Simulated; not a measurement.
# As4Sn2CdS9, a composed functional: a self-consistent calculation at fixed positions

Program: an electronic-structure code (development build), plane waves with its own PAW datasets. The cell is a known structure type with other elements put in, at an estimated volume. It was generated, and needn't be a real material.

## Input

Lengths are in Å, energies in eV and positions fractional. Keys for the starting density, mixing and convergence are left out.

```yaml
crystal:
  lattice:
    - [0.0, 3.815799, 0.0]
    - [6.257872, -1.907899, 0.0]
    - [2.470689, 0.0, -14.200317]
  atoms:
    - { symbol: As, position: [0.74841, 0.49682, 0.87418] }
    - { symbol: As, position: [0.25159, 0.50318, 0.12582] }
    - { symbol: As, position: [0.34673, 0.69346, 0.56472] }
    - { symbol: As, position: [0.65327, 0.30654, 0.43528] }
    - { symbol: Sn, position: [0.04613, 0.09226, 0.68288] }
    - { symbol: Sn, position: [0.95387, 0.90774, 0.31712] }
    - { symbol: Cd, position: [0.0, 0.0, 0.0] }
    - { symbol: S, position: [0.6358, 0.2716, 0.0361] }
    - { symbol: S, position: [0.3642, 0.7284, 0.9639] }
    - { symbol: S, position: [0.1138, 0.2276, 0.844] }
    - { symbol: S, position: [0.8862, 0.7724, 0.156] }
    - { symbol: S, position: [0.0, 0.0, 0.5] }
    - { symbol: S, position: [0.7064, 0.4128, 0.6146] }
    - { symbol: S, position: [0.2936, 0.5872, 0.3854] }
    - { symbol: S, position: [0.4085, 0.817, 0.7266] }
    - { symbol: S, position: [0.5915, 0.183, 0.2734] }
kpoints:
  mp_grid: { grid: [5, 3, 2], shift: [0.0, 0.0, 0.5] }
magnetization:
  spin_polarized: false
scf:
  occupations: { method: cold, width: 0.0341 }
  lower_state_search: "off"
hamiltonian:
  pseudopotentials: { kind: paw }
  xc: { exchange: rpw86, correlation: lyp }
basis:
  ecutwfc: 420
```

## Result

- Free energy: -48250.2239 eV per cell, -3015.6390 eV per atom (its zero depends on the PAW datasets)
- Energy extrapolated to zero smearing: -48250.2239 eV per cell
- Valence electrons: 162
- k-points at the start of the run: 15
- Spin: not polarised

Electrons near each atom are the smooth valence density's integral over a sphere (radii in Å: As 1.40, Sn 1.40, Cd 1.40, S 1.32). The spheres may overlap, only waves up to 11 Å⁻¹ are summed, and the values aren't ionic charges.

| Atom | Electrons |
|---|---|
| As 1 | 13.61 |
| As 2 | 13.61 |
| As 3 | 13.70 |
| As 4 | 13.70 |
| Sn 5 | 12.25 |
| Sn 6 | 12.25 |
| Cd 7 | 18.89 |
| S 8 | 5.29 |
| S 9 | 5.29 |
| S 10 | 5.35 |
| S 11 | 5.35 |
| S 12 | 5.32 |
| S 13 | 5.29 |
| S 14 | 5.29 |
| S 15 | 5.34 |
| S 16 | 5.34 |

Long-wave Fourier components of the smooth valence density, as its integral over the cell times exp(-iG·r), in electrons:

| h k l | d, Å | Re | Im |
|---|---|---|---|
| 0 0 1 | 14.200 | 3.68 | 0.00 |
| 0 0 2 | 7.100 | 22.4 | 0.00 |
| 0 1 0 | 6.165 | 2.59 | 0.00 |
| 0 1 1 | 6.046 | 2.60 | 0.00 |
| 0 1 -1 | 5.331 | -2.60 | 0.00 |
| 0 1 2 | 5.109 | 7.97 | 0.00 |
| 0 0 3 | 4.733 | 13.6 | 0.00 |
| 0 1 -2 | 4.304 | -12.2 | 0.00 |
| 0 1 3 | 4.110 | 26.3 | 0.00 |
| 1 -1 0 | 3.645 | 16.5 | 0.00 |
| 1 0 0 | 3.645 | 16.5 | 0.00 |
| 1 0 1 | 3.575 | 16.9 | 0.00 |
| 1 -1 -1 | 3.575 | 16.9 | 0.00 |
| 0 0 4 | 3.550 | -8.44 | 0.00 |

This state isn't known to be the ground state.
